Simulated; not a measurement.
# Th4Ga2, PBE with spin-orbit coupling: a self-consistent calculation at fixed positions

Program: an electronic-structure code (development build), plane waves with its own PAW datasets. The cell is strained, with displaced atoms. It was generated, and needn't be a real material.

## Input

Lengths are in Å, energies in eV and positions fractional. Keys for the starting density, mixing and convergence are left out.

```yaml
crystal:
  lattice:
    - [-0.0219, 0.013817, 6.08188]
    - [3.7469, -3.776404, 3.018486]
    - [3.748778, 3.756381, -3.046022]
  atoms:
    - { symbol: Th, position: [0.703034, 0.443979, 0.787752] }
    - { symbol: Th, position: [0.14282, 0.201549, 0.47554] }
    - { symbol: Th, position: [0.389082, 0.490557, 0.17166] }
    - { symbol: Th, position: [0.87954, 0.80204, 0.511327] }
    - { symbol: Ga, position: [0.271619, 0.998747, 0.997461] }
    - { symbol: Ga, position: [0.770883, 0.006164, 0.016103] }
kpoints:
  mp_grid: { grid: [4, 4, 4], shift: [0.5, 0.0, 0.0] }
magnetization:
  noncollinear: true
  spin_orbit: true
scf:
  occupations: { method: fermi_dirac }
hamiltonian:
  pseudopotentials: { kind: paw_fr }
  xc: pbe
basis:
  ecutwfc: 420
```

## Result

- Free energy: -60795.7849 eV per cell, -10132.6308 eV per atom (its zero depends on the PAW datasets)
- Energy extrapolated to zero smearing: -60795.6684 eV per cell
- Valence electrons: 74
- k-points at the start of the run: 32
- Spin: spinor wavefunctions, with every site's spin moment under 0.01 μB

Electrons near each atom are the smooth valence density's integral over a sphere (radii in Å: Th 1.40, Ga 1.40). The spheres may overlap, only waves up to 11 Å⁻¹ are summed, and the values aren't ionic charges.

| Atom | Electrons |
|---|---|
| Th 1 | 8.55 |
| Th 2 | 8.56 |
| Th 3 | 8.55 |
| Th 4 | 8.55 |
| Ga 5 | 12.11 |
| Ga 6 | 12.13 |

Long-wave Fourier components of the smooth valence density, as its integral over the cell times exp(-iG·r), in electrons:

| h k l | d, Å | Re | Im |
|---|---|---|---|
| 0 1 0 | 5.332 | 12.1 | -3.76 |
| 0 0 1 | 5.304 | 12.4 | -0.92 |
| 1 0 0 | 4.746 | 2.13 | 1.66 |
| 1 0 -1 | 4.739 | -2.18 | -2.41 |
| 1 1 -1 | 4.725 | 1.13 | 0.45 |
| 1 1 0 | 4.706 | 3.08 | -0.31 |
| 0 1 -1 | 3.773 | 12.7 | 0.25 |
| 0 1 1 | 3.748 | 13.4 | -2.09 |
| 2 1 -1 | 3.041 | -3.66 | -0.79 |
| 1 -1 0 | 2.962 | 8.84 | -1.80 |
| 1 -1 -1 | 2.954 | -12.4 | 3.75 |
| 1 0 1 | 2.944 | -11.4 | 1.12 |
| 1 2 -1 | 2.944 | 8.83 | -0.90 |
| 1 1 -2 | 2.942 | -13.2 | 3.25 |

This state isn't known to be the ground state.
